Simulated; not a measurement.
# EuF2, PBE +U with spin-orbit coupling: a self-consistent calculation at fixed positions

Program: an electronic-structure code (development build), plane waves with its own PAW datasets. The cell is a known structure type with other elements put in, at an estimated volume, with no exact symmetry. It was generated, and needn't be a real material.

## Input

Lengths are in Å, energies in eV and positions fractional. Keys for the starting density, mixing and convergence are left out.

```yaml
crystal:
  lattice:
    - [0.0, 3.00651854, 3.00651854]
    - [3.00651854, 0.0, 3.00651854]
    - [3.00651854, 3.00651854, 0.0]
  atoms:
    - { symbol: Eu, position: [0.004622231, 0.014875523, 0.000926496] }
    - { symbol: F, position: [0.238839402, 0.241391271, 0.250211071] }
    - { symbol: F, position: [0.742859485, 0.792301764, 0.738926674] }
kpoints:
  mp_grid: { grid: [5, 5, 5], shift: [0.0, 0.0, 0.0] }
magnetization:
  noncollinear: true
  spin_orbit: true
scf:
  occupations: { method: fermi_dirac }
hamiltonian:
  pseudopotentials: { kind: paw_fr }
  xc: pbe
  hubbard:
    projectors: all-electron-ortho-atomic
    sites: [{ species: Eu, l: f, u_eff: 6.9 }]
basis:
  ecutwfc: 420
```

## Result

- Free energy: -10390.1448 eV per cell, -3463.3816 eV per atom (its zero depends on the PAW datasets)
- Energy extrapolated to zero smearing: -10390.0691 eV per cell
- Valence electrons: 31
- k-points at the start of the run: 63
- Spin: spinor wavefunctions, with every site's spin moment under 0.01 μB

Electrons near each atom are the smooth valence density's integral over a sphere (radii in Å: Eu 1.40, F 0.96). The spheres may overlap, only waves up to 11 Å⁻¹ are summed, and the values aren't ionic charges.

| Atom | Electrons |
|---|---|
| Eu 1 | 14.61 |
| F 2 | 6.69 |
| F 3 | 6.69 |

Eigenvalues of the Hubbard occupation matrices (spin and orbital together):

- Eu 1 4f: 0.00 0.00 0.00 0.00 0.01 0.01 0.33 0.33 1.00 1.00 1.00 1.00 1.00 1.00

Long-wave Fourier components of the smooth valence density, as its integral over the cell times exp(-iG·r), in electrons:

| h k l | d, Å | Re | Im |
|---|---|---|---|
| 0 0 1 | 3.472 | 10.4 | -0.08 |
| 0 1 0 | 3.472 | 12.7 | -1.21 |
| 1 0 0 | 3.472 | 11.0 | -0.30 |
| 1 1 1 | 3.472 | 9.13 | -1.36 |
| 0 1 1 | 3.006 | -1.26 | -0.18 |
| 1 0 1 | 3.006 | -1.28 | -1.35 |
| 1 1 0 | 3.006 | -1.22 | -0.66 |
| 0 1 -1 | 2.126 | 14.9 | -1.75 |
| 1 0 -1 | 2.126 | 15.1 | 0.05 |
| 1 1 2 | 2.126 | 15.0 | -0.71 |
| 1 -1 0 | 2.126 | 14.9 | 1.80 |
| 1 2 1 | 2.126 | 14.5 | -2.42 |
| 2 1 1 | 2.126 | 14.9 | -0.67 |
| 0 1 2 | 1.813 | 4.40 | -0.50 |

A later search on this cell and these settings reached a state 2611 meV per atom lower, so the state above isn't the ground state.
